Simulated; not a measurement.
# B4F8, r2SCAN: a self-consistent calculation at fixed positions

Program: an electronic-structure code (development build), plane waves with its own PAW datasets. The cell is a slab in vacuum. It was generated, and needn't be a real material.

## Input

Lengths are in Å, energies in eV and positions fractional. Keys for the starting density, mixing and convergence are left out.

```yaml
crystal:
  lattice:
    - [4.835515, 0.0, 0.0]
    - [-0.030767, -6.506649, 0.0]
    - [0.0, 0.0, 17.037819]
  atoms:
    - { symbol: B, position: [0.339637, 0.063633, 0.194994] }
    - { symbol: B, position: [0.80176, 0.546547, 0.275343] }
    - { symbol: B, position: [0.403429, 0.919995, 0.115798] }
    - { symbol: B, position: [0.960577, 0.446584, 0.039654] }
    - { symbol: F, position: [0.497549, 0.201027, 0.225965] }
    - { symbol: F, position: [0.632473, 0.706165, 0.24654] }
    - { symbol: F, position: [0.253044, 0.792406, 0.090421] }
    - { symbol: F, position: [0.130054, 0.297518, 0.074242] }
    - { symbol: F, position: [0.099495, 0.021544, 0.235555] }
    - { symbol: F, position: [0.033184, 0.530535, 0.237111] }
    - { symbol: F, position: [0.66465, 0.961283, 0.077787] }
    - { symbol: F, position: [0.727826, 0.459524, 0.082899] }
kpoints:
  mp_grid: { grid: [4, 3, 1], shift: [0.5, 0.5, 0.0] }
magnetization:
  spin_polarized: false
scf:
  occupations: { method: fermi_dirac }
  lower_state_search: "off"
hamiltonian:
  pseudopotentials: { kind: paw }
  xc: r2scan
basis:
  ecutwfc: 500
```

## Result

- Free energy: -7104.0556 eV per cell, -592.0046 eV per atom (its zero depends on the PAW datasets)
- Energy extrapolated to zero smearing: -7103.9244 eV per cell
- Valence electrons: 68
- k-points at the start of the run: 6
- Spin: not polarised

Electrons near each atom are the smooth valence density's integral over a sphere (radii in Å: B 1.15, F 0.96). The spheres may overlap, only waves up to 11 Å⁻¹ are summed, and the values aren't ionic charges.

| Atom | Electrons |
|---|---|
| B 1 | 5.15 |
| B 2 | 4.41 |
| B 3 | 5.60 |
| B 4 | 4.18 |
| F 5 | 6.89 |
| F 6 | 6.78 |
| F 7 | 6.97 |
| F 8 | 6.79 |
| F 9 | 6.82 |
| F 10 | 6.85 |
| F 11 | 6.78 |
| F 12 | 6.82 |

Long-wave Fourier components of the smooth valence density, as its integral over the cell times exp(-iG·r), in electrons:

| h k l | d, Å | Re | Im |
|---|---|---|---|
| 0 0 1 | 17.038 | 32.1 | -49.5 |
| 0 0 2 | 8.519 | -14.4 | -32.4 |
| 0 1 0 | 6.507 | 0.05 | 0.50 |
| 0 1 1 | 6.079 | 2.02 | -2.29 |
| 0 1 -1 | 6.079 | -0.56 | -0.41 |
| 0 0 3 | 5.679 | -6.21 | -1.16 |
| 0 1 2 | 5.171 | -2.38 | -5.37 |
| 0 1 -2 | 5.171 | -0.45 | 1.27 |
| 1 0 0 | 4.835 | 0.59 | -0.10 |
| 1 0 1 | 4.652 | -0.41 | -0.38 |
| 1 0 -1 | 4.652 | 0.79 | -1.04 |
| 0 1 3 | 4.279 | -6.12 | -0.25 |
| 0 1 -3 | 4.279 | -4.52 | 1.00 |
| 0 0 4 | 4.260 | 12.6 | -14.6 |

This state isn't known to be the ground state.
